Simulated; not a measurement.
# ZnWO6Sr2, PBE: a self-consistent calculation at fixed positions

Program: an electronic-structure code (development build), plane waves with its own PAW datasets. The cell is strained, with displaced atoms. It was generated, and needn't be a real material.

## Input

Lengths are in Å, energies in eV and positions fractional. Keys for the starting density, mixing and convergence are left out.

```yaml
crystal:
  lattice:
    - [0.143154, 4.134082, 4.03032]
    - [4.127059, 0.213018, 3.960456]
    - [4.162587, 4.099747, 0.17749]
  atoms:
    - { symbol: Zn, position: [0.497315, 0.511213, 0.50473] }
    - { symbol: W, position: [0.013056, 0.985231, 0.982437] }
    - { symbol: O, position: [0.699578, 0.262949, 0.297211] }
    - { symbol: O, position: [0.237403, 0.733554, 0.286701] }
    - { symbol: O, position: [0.341395, 0.703489, 0.699775] }
    - { symbol: O, position: [0.745874, 0.228898, 0.768073] }
    - { symbol: O, position: [0.225087, 0.256758, 0.789565] }
    - { symbol: O, position: [0.780599, 0.70889, 0.228858] }
    - { symbol: Sr, position: [0.287321, 0.198647, 0.259751] }
    - { symbol: Sr, position: [0.72476, 0.802951, 0.717791] }
kpoints:
  mp_grid: { grid: [4, 4, 4], shift: [0.0, 0.5, 0.0] }
magnetization:
  spin_polarized: false
scf:
  occupations: { method: fermi_dirac, width: 0.0859 }
  lower_state_search: "off"
hamiltonian:
  pseudopotentials: { kind: paw }
  xc: pbe
basis:
  ecutwfc: 420
```

## Result

- Free energy: -24200.9538 eV per cell, -2420.0954 eV per atom (its zero depends on the PAW datasets)
- Energy extrapolated to zero smearing: -24200.9527 eV per cell
- Valence electrons: 82
- k-points at the start of the run: 32
- Spin: not polarised

Electrons near each atom are the smooth valence density's integral over a sphere (radii in Å: Zn 1.40, W 1.40, O 0.95, Sr 1.40). The spheres may overlap, only waves up to 11 Å⁻¹ are summed, and the values aren't ionic charges.

| Atom | Electrons |
|---|---|
| Zn 1 | 13.49 |
| W 2 | 12.58 |
| O 3 | 5.64 |
| O 4 | 5.66 |
| O 5 | 5.81 |
| O 6 | 5.71 |
| O 7 | 5.69 |
| O 8 | 5.70 |
| Sr 9 | 8.05 |
| Sr 10 | 8.10 |

Long-wave Fourier components of the smooth valence density, as its integral over the cell times exp(-iG·r), in electrons:

| h k l | d, Å | Re | Im |
|---|---|---|---|
| 1 1 1 | 4.819 | -2.64 | 1.92 |
| 1 0 0 | 4.599 | -5.09 | -0.28 |
| 0 0 1 | 4.537 | -3.64 | 1.11 |
| 0 1 0 | 4.488 | 0.89 | 1.27 |
| 0 1 1 | 4.069 | 17.4 | -1.00 |
| 1 0 1 | 4.002 | 17.4 | -1.02 |
| 1 1 0 | 3.900 | 16.4 | 0.71 |
| 1 1 2 | 2.917 | 15.0 | 2.90 |
| 2 1 1 | 2.883 | 14.1 | -2.09 |
| 1 2 1 | 2.851 | 14.8 | -0.58 |
| 1 -1 0 | 2.794 | 14.5 | 0.49 |
| 1 0 -1 | 2.781 | 16.9 | 0.69 |
| 0 1 -1 | 2.711 | 13.6 | -3.97 |
| 1 2 2 | 2.503 | -1.32 | 3.52 |

This state isn't known to be the ground state.
